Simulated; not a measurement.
# Ni4HfZr, a composed functional +U: a self-consistent calculation at fixed positions

Program: an electronic-structure code (development build), plane waves with its own PAW datasets. The cell is a crystal's, with a point defect. It was generated, and needn't be a real material.

## Input

Lengths are in Å, energies in eV and positions fractional. Keys for the starting density, mixing and convergence are left out.

```yaml
crystal:
  lattice:
    - [-0.01975, 3.375542, 3.498724]
    - [3.38013, 0.009961, 3.469013]
    - [3.429757, 3.395458, -0.039666]
  atoms:
    - { symbol: Ni, position: [0.618759, 0.591809, 0.609671] }
    - { symbol: Ni, position: [0.115681, 0.646138, 0.641009] }
    - { symbol: Ni, position: [0.631841, 0.608153, 0.142056] }
    - { symbol: Ni, position: [0.611466, 0.120242, 0.582909] }
    - { symbol: Hf, position: [0.027589, 0.977378, 0.003973] }
    - { symbol: Zr, position: [0.280762, 0.247958, 0.193715] }
kpoints:
  mp_grid: { grid: [5, 5, 5], shift: [0.0, 0.0, 0.0] }
magnetization:
  spin_polarized: false
scf:
  occupations: { method: fermi_dirac }
  lower_state_search: "off"
hamiltonian:
  pseudopotentials: { kind: paw }
  xc: { exchange: r2scan, correlation: pbesol }
  hubbard:
    projectors: all-electron-ortho-atomic
    sites: [{ species: Ni, l: d, u_eff: 2.25 }]
basis:
  ecutwfc: 500
```

## Result

- Free energy: -43342.9194 eV per cell, -7223.8199 eV per atom (its zero depends on the PAW datasets)
- Energy extrapolated to zero smearing: -43342.8483 eV per cell
- Valence electrons: 110
- k-points at the start of the run: 63
- Spin: not polarised

Electrons near each atom are the smooth valence density's integral over a sphere (radii in Å: Ni 1.38, Hf 1.40, Zr 1.40). The spheres may overlap, only waves up to 11 Å⁻¹ are summed, and the values aren't ionic charges.

| Atom | Electrons |
|---|---|
| Ni 1 | 18.18 |
| Ni 2 | 18.13 |
| Ni 3 | 18.21 |
| Ni 4 | 18.12 |
| Hf 5 | 24.05 |
| Zr 6 | 10.22 |

Eigenvalues of the Hubbard occupation matrices (for one spin):

- Ni 1 3d: 0.84 0.85 0.91 0.92 0.92
- Ni 2 3d: 0.85 0.85 0.91 0.92 0.92
- Ni 3 3d: 0.85 0.86 0.90 0.91 0.92
- Ni 4 3d: 0.85 0.86 0.91 0.91 0.92

Long-wave Fourier components of the smooth valence density, as its integral over the cell times exp(-iG·r), in electrons:

| h k l | d, Å | Re | Im |
|---|---|---|---|
| 0 0 1 | 4.004 | -2.15 | 9.48 |
| 1 0 0 | 3.973 | -3.37 | 10.2 |
| 1 1 1 | 3.945 | -4.43 | -12.8 |
| 0 1 0 | 3.929 | -2.73 | 14.7 |
| 1 1 0 | 3.503 | 16.1 | 1.00 |
| 0 1 1 | 3.414 | 9.10 | 0.19 |
| 1 0 1 | 3.380 | 21.4 | -3.94 |
| 1 0 -1 | 2.470 | 18.6 | -10.2 |
| 0 1 -1 | 2.436 | 19.3 | 2.25 |
| 2 1 1 | 2.429 | 18.4 | -2.16 |
| 1 2 1 | 2.421 | 21.1 | -12.1 |
| 1 1 2 | 2.413 | 16.8 | 1.65 |
| 1 -1 0 | 2.392 | 17.9 | -12.2 |
| 1 1 -1 | 2.116 | 25.8 | -19.4 |

This state isn't known to be the ground state.
